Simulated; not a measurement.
# Sn2ZnNa6, PBE: a self-consistent calculation at fixed positions

Program: an electronic-structure code (development build), plane waves with its own PAW datasets. The cell is strained, with displaced atoms. It was generated, and needn't be a real material.

## Input

Lengths are in Å, energies in eV and positions fractional. Keys for the starting density, mixing and convergence are left out.

```yaml
crystal:
  lattice:
    - [0.14362, 5.587156, 0.119793]
    - [4.923114, -2.661367, -0.139013]
    - [1.441334, -0.167562, -9.050832]
  atoms:
    - { symbol: Sn, position: [0.127571, 0.295878, 0.752736] }
    - { symbol: Sn, position: [0.835958, 0.686381, 0.252534] }
    - { symbol: Zn, position: [0.019329, 0.017809, 0.99206] }
    - { symbol: Na, position: [0.487588, 0.956696, 0.716906] }
    - { symbol: Na, position: [0.542415, 0.040729, 0.270984] }
    - { symbol: Na, position: [0.285361, 0.589618, 0.076908] }
    - { symbol: Na, position: [0.731822, 0.437165, 0.933989] }
    - { symbol: Na, position: [0.172774, 0.337166, 0.410178] }
    - { symbol: Na, position: [0.840552, 0.670704, 0.583264] }
kpoints:
  mp_grid: { grid: [4, 4, 2], shift: [0.5, 0.5, 0.5] }
magnetization:
  spin_polarized: false
scf:
  occupations: { method: fermi_dirac }
  lower_state_search: "off"
hamiltonian:
  pseudopotentials: { kind: paw }
  xc: pbe
basis:
  ecutwfc: 420
```

## Result

- Free energy: -24287.2432 eV per cell, -2698.5826 eV per atom (its zero depends on the PAW datasets)
- Energy extrapolated to zero smearing: -24287.2330 eV per cell
- Valence electrons: 94
- k-points at the start of the run: 16
- Spin: not polarised

Electrons near each atom are the smooth valence density's integral over a sphere (radii in Å: Sn 1.40, Zn 1.40, Na 1.40). The spheres may overlap, only waves up to 11 Å⁻¹ are summed, and the values aren't ionic charges.

| Atom | Electrons |
|---|---|
| Sn 1 | 12.33 |
| Sn 2 | 12.27 |
| Zn 3 | 11.27 |
| Na 4 | 8.25 |
| Na 5 | 8.27 |
| Na 6 | 8.29 |
| Na 7 | 8.27 |
| Na 8 | 8.24 |
| Na 9 | 8.26 |

Long-wave Fourier components of the smooth valence density, as its integral over the cell times exp(-iG·r), in electrons:

| h k l | d, Å | Re | Im |
|---|---|---|---|
| 0 0 1 | 9.020 | 9.34 | -0.39 |
| 1 0 0 | 4.978 | 14.0 | 1.59 |
| 0 1 0 | 4.914 | -3.92 | -0.10 |
| 1 -1 0 | 4.733 | 9.95 | 1.90 |
| 0 1 1 | 4.671 | 15.0 | 0.97 |
| 0 0 2 | 4.510 | -9.58 | 0.29 |
| 1 0 1 | 4.450 | 10.0 | 1.73 |
| 1 -1 -1 | 4.419 | 8.22 | 0.04 |
| 1 0 -1 | 4.272 | -2.52 | -3.95 |
| 0 1 -1 | 4.030 | -10.0 | -2.85 |
| 1 -1 1 | 3.995 | -3.86 | -0.42 |
| 0 1 2 | 3.656 | 8.83 | -0.39 |
| 1 -1 -2 | 3.485 | 12.7 | -6.28 |
| 1 0 2 | 3.425 | 12.0 | 0.19 |

This state isn't known to be the ground state.
